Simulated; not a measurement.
# SnNbRh, PBE: a self-consistent calculation at fixed positions

Program: an electronic-structure code (development build), plane waves with its own PAW datasets. The cell is strained, with displaced atoms. It was generated, and needn't be a real material.

## Input

Lengths are in Å, energies in eV and positions fractional. Keys for the starting density, mixing and convergence are left out.

```yaml
crystal:
  lattice:
    - [0.003842, 3.100591, 3.124227]
    - [2.990669, 0.010424, 3.117645]
    - [3.050856, 3.154196, -0.049763]
  atoms:
    - { symbol: Sn, position: [0.239376, 0.225272, 0.252912] }
    - { symbol: Nb, position: [0.006334, 0.001359, 0.989512] }
    - { symbol: Rh, position: [0.503453, 0.505706, 0.507809] }
kpoints:
  mp_grid: { grid: [5, 5, 5], shift: [0.5, 0.5, 0.0] }
magnetization:
  spin_polarized: false
scf:
  occupations: { method: fermi_dirac }
  lower_state_search: "off"
hamiltonian:
  pseudopotentials: { kind: paw }
  xc: pbe
basis:
  ecutwfc: 420
```

## Result

- Free energy: -16978.1507 eV per cell, -5659.3836 eV per atom (its zero depends on the PAW datasets)
- Energy extrapolated to zero smearing: -16978.0937 eV per cell
- Valence electrons: 44
- k-points at the start of the run: 63
- Spin: not polarised

Electrons near each atom are the smooth valence density's integral over a sphere (radii in Å: Sn 1.40, Nb 1.40, Rh 1.40). The spheres may overlap, only waves up to 11 Å⁻¹ are summed, and the values aren't ionic charges.

| Atom | Electrons |
|---|---|
| Sn 1 | 12.84 |
| Nb 2 | 11.29 |
| Rh 3 | 16.29 |

Long-wave Fourier components of the smooth valence density, as the integral over the cell of the density times exp(-iG·r), in electrons:

| h k l | d, Å | Re | Im |
|---|---|---|---|
| 0 0 1 | 3.636 | -4.40 | -8.29 |
| 1 1 1 | 3.560 | -6.03 | 10.5 |
| 1 0 0 | 3.553 | -3.57 | -9.31 |
| 0 1 0 | 3.541 | -2.74 | -8.77 |
| 1 1 0 | 3.145 | 9.86 | -2.88 |
| 1 0 1 | 3.122 | 9.58 | -1.02 |
| 0 1 1 | 3.018 | 9.30 | -1.67 |
| 0 1 -1 | 2.231 | 18.2 | 0.79 |
| 2 1 1 | 2.201 | 17.6 | 0.49 |
| 1 0 -1 | 2.198 | 17.9 | 0.23 |
| 1 1 2 | 2.192 | 17.6 | 0.27 |
| 1 2 1 | 2.158 | 17.0 | 1.00 |
| 1 -1 0 | 2.148 | 17.4 | -0.53 |
| 1 1 -1 | 1.909 | -1.56 | -5.01 |

This state isn't known to be the ground state.
